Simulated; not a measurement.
# Ni16W4, r2SCAN: a self-consistent calculation at fixed positions

Program: an electronic-structure code (development build), plane waves with its own PAW datasets. The cell is disordered. It was generated, and needn't be a real material.

## Input

Lengths are in Å, energies in eV and positions fractional. Keys for the starting density, mixing and convergence are left out.

```yaml
crystal:
  lattice:
    - [6.221985, -0.025302, 0.181964]
    - [0.735328, 6.374221, -0.516579]
    - [0.083017, -0.312701, 6.490447]
  atoms:
    - { symbol: Ni, position: [0.722004, 0.082485, 0.775618] }
    - { symbol: Ni, position: [0.51466, 0.593348, 0.311891] }
    - { symbol: Ni, position: [0.206063, 0.813169, 0.398281] }
    - { symbol: Ni, position: [0.722107, 0.959722, 0.418101] }
    - { symbol: Ni, position: [0.852251, 0.25306, 0.328709] }
    - { symbol: Ni, position: [0.945862, 0.295929, 0.977653] }
    - { symbol: Ni, position: [0.453209, 0.751723, 0.025783] }
    - { symbol: Ni, position: [0.029218, 0.446369, 0.566271] }
    - { symbol: Ni, position: [0.617691, 0.117436, 0.113495] }
    - { symbol: Ni, position: [0.02532, 0.105443, 0.582623] }
    - { symbol: Ni, position: [0.713067, 0.49161, 0.798794] }
    - { symbol: Ni, position: [0.788801, 0.804497, 0.963641] }
    - { symbol: Ni, position: [0.408006, 0.406712, 0.980041] }
    - { symbol: Ni, position: [0.105263, 0.858309, 0.078276] }
    - { symbol: Ni, position: [0.948184, 0.791089, 0.648095] }
    - { symbol: Ni, position: [0.478703, 0.232598, 0.574872] }
    - { symbol: W, position: [0.249447, 0.162665, 0.275207] }
    - { symbol: W, position: [0.298877, 0.058139, 0.844825] }
    - { symbol: W, position: [0.909948, 0.612004, 0.257209] }
    - { symbol: W, position: [0.354767, 0.614409, 0.672975] }
kpoints:
  mp_grid: { grid: [3, 3, 3], shift: [0.5, 0.5, 0.5] }
magnetization:
  spin_polarized: false
scf:
  occupations: { method: cold, width: 0.1695 }
  lower_state_search: "off"
hamiltonian:
  pseudopotentials: { kind: paw }
  xc: r2scan
basis:
  ecutwfc: 500
```

## Result

- Free energy: -135101.4554 eV per cell, -6755.0728 eV per atom (its zero depends on the PAW datasets)
- Energy extrapolated to zero smearing: -135101.4670 eV per cell
- Valence electrons: 344
- k-points at the start of the run: 14
- Spin: not polarised

Electrons near each atom are the smooth valence density's integral over a sphere (radii in Å: Ni 1.38, W 1.40). The spheres may overlap, only waves up to 11 Å⁻¹ are summed, and the values aren't ionic charges.

| Atom | Electrons |
|---|---|
| Ni 1 | 18.21 |
| Ni 2 | 17.83 |
| Ni 3 | 18.26 |
| Ni 4 | 17.93 |
| Ni 5 | 18.23 |
| Ni 6 | 17.81 |
| Ni 7 | 18.28 |
| Ni 8 | 18.19 |
| Ni 9 | 18.15 |
| Ni 10 | 18.45 |
| Ni 11 | 17.91 |
| Ni 12 | 18.33 |
| Ni 13 | 17.93 |
| Ni 14 | 18.27 |
| Ni 15 | 18.27 |
| Ni 16 | 18.01 |
| W 17 | 12.48 |
| W 18 | 12.51 |
| W 19 | 12.49 |
| W 20 | 12.47 |

Long-wave Fourier components of the smooth valence density, as the integral over the cell of the density times exp(-iG·r), in electrons:

| h k l | d, Å | Re | Im |
|---|---|---|---|
| 0 0 1 | 6.436 | 2.85 | 3.58 |
| 0 1 0 | 6.344 | 19.1 | -3.22 |
| 1 0 0 | 6.178 | 10.3 | 28.2 |
| 0 1 -1 | 4.849 | -14.1 | 16.6 |
| 1 1 0 | 4.703 | 30.8 | 11.1 |
| 1 0 1 | 4.589 | -40.9 | 15.4 |
| 1 0 -1 | 4.336 | -19.7 | 2.52 |
| 0 1 1 | 4.247 | 8.33 | 4.68 |
| 1 -1 0 | 4.193 | -0.50 | 4.31 |
| 1 1 -1 | 3.900 | 14.0 | -2.16 |
| 1 -1 1 | 3.734 | 16.6 | 14.2 |
| 1 1 1 | 3.702 | -16.3 | -22.1 |
| 1 -1 -1 | 3.328 | -0.86 | -15.7 |
| 0 0 2 | 3.218 | 30.0 | -0.17 |

This state isn't known to be the ground state. Spin polarisation was switched off, and a magnetic state may lie much lower.
